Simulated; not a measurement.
# FeSnCu2S4, r2SCAN: a self-consistent calculation at fixed positions

Program: an electronic-structure code (development build), plane waves with its own PAW datasets. The cell is strained, with displaced atoms. It was generated, and needn't be a real material.

## Input

Lengths are in Å, energies in eV and positions fractional. Keys for the starting density, mixing and convergence are left out.

```yaml
crystal:
  lattice:
    - [-0.003152, 5.355955, -0.003275]
    - [5.360295, -0.003152, 0.00612]
    - [2.672561, 2.679618, -5.255751]
  atoms:
    - { symbol: Fe, position: [0.00059, 0.978131, 0.020273] }
    - { symbol: Sn, position: [0.524033, 0.526158, 0.989727] }
    - { symbol: Cu, position: [0.260851, 0.755299, 0.482666] }
    - { symbol: Cu, position: [0.733057, 0.267033, 0.481274] }
    - { symbol: S, position: [0.384738, 0.361382, 0.747955] }
    - { symbol: S, position: [0.637596, 0.108818, 0.261014] }
    - { symbol: S, position: [0.896829, 0.87399, 0.717606] }
    - { symbol: S, position: [0.117405, 0.610075, 0.278137] }
kpoints:
  mp_grid: { grid: [4, 4, 4], shift: [0.0, 0.5, 0.0] }
magnetization:
  spin_polarized: false
scf:
  occupations: { method: fermi_dirac, width: 0.0266 }
  lower_state_search: "off"
hamiltonian:
  pseudopotentials: { kind: paw }
  xc: r2scan
basis:
  ecutwfc: 500
```

## Result

- Free energy: -27411.1297 eV per cell, -3426.3912 eV per atom (its zero depends on the PAW datasets)
- Energy extrapolated to zero smearing: -27411.1216 eV per cell
- Valence electrons: 92
- k-points at the start of the run: 32
- Spin: not polarised

Electrons near each atom are the smooth valence density's integral over a sphere (radii in Å: Fe 1.40, Sn 1.40, Cu 1.40, S 1.32). The spheres may overlap, only waves up to 11 Å⁻¹ are summed, and the values aren't ionic charges.

| Atom | Electrons |
|---|---|
| Fe 1 | 15.60 |
| Sn 2 | 12.53 |
| Cu 3 | 18.97 |
| Cu 4 | 18.98 |
| S 5 | 5.49 |
| S 6 | 5.60 |
| S 7 | 5.58 |
| S 8 | 5.61 |

Long-wave Fourier components of the smooth valence density, as the integral over the cell of the density times exp(-iG·r), in electrons:

| h k l | d, Å | Re | Im |
|---|---|---|---|
| 0 0 1 | 5.257 | -11.1 | -4.97 |
| 0 1 0 | 4.780 | 2.04 | 3.48 |
| 1 0 1 | 4.775 | 5.65 | -0.90 |
| 0 1 1 | 4.771 | 4.18 | 0.45 |
| 1 0 0 | 4.770 | 0.77 | 1.63 |
| 1 -1 0 | 3.791 | -9.31 | -4.70 |
| 1 1 1 | 3.787 | -9.76 | -5.03 |
| 1 -1 1 | 3.079 | 49.5 | 14.3 |
| 1 1 0 | 3.074 | 48.6 | 8.43 |
| 1 1 2 | 3.071 | 48.5 | -8.57 |
| 1 -1 -1 | 3.071 | 47.7 | -12.0 |
| 0 1 -1 | 2.937 | 4.12 | 3.95 |
| 1 0 2 | 2.934 | 1.01 | -3.78 |
| 1 0 -1 | 2.931 | 4.95 | 2.86 |

This state isn't known to be the ground state. Spin polarisation was switched off, and a magnetic state may lie much lower.
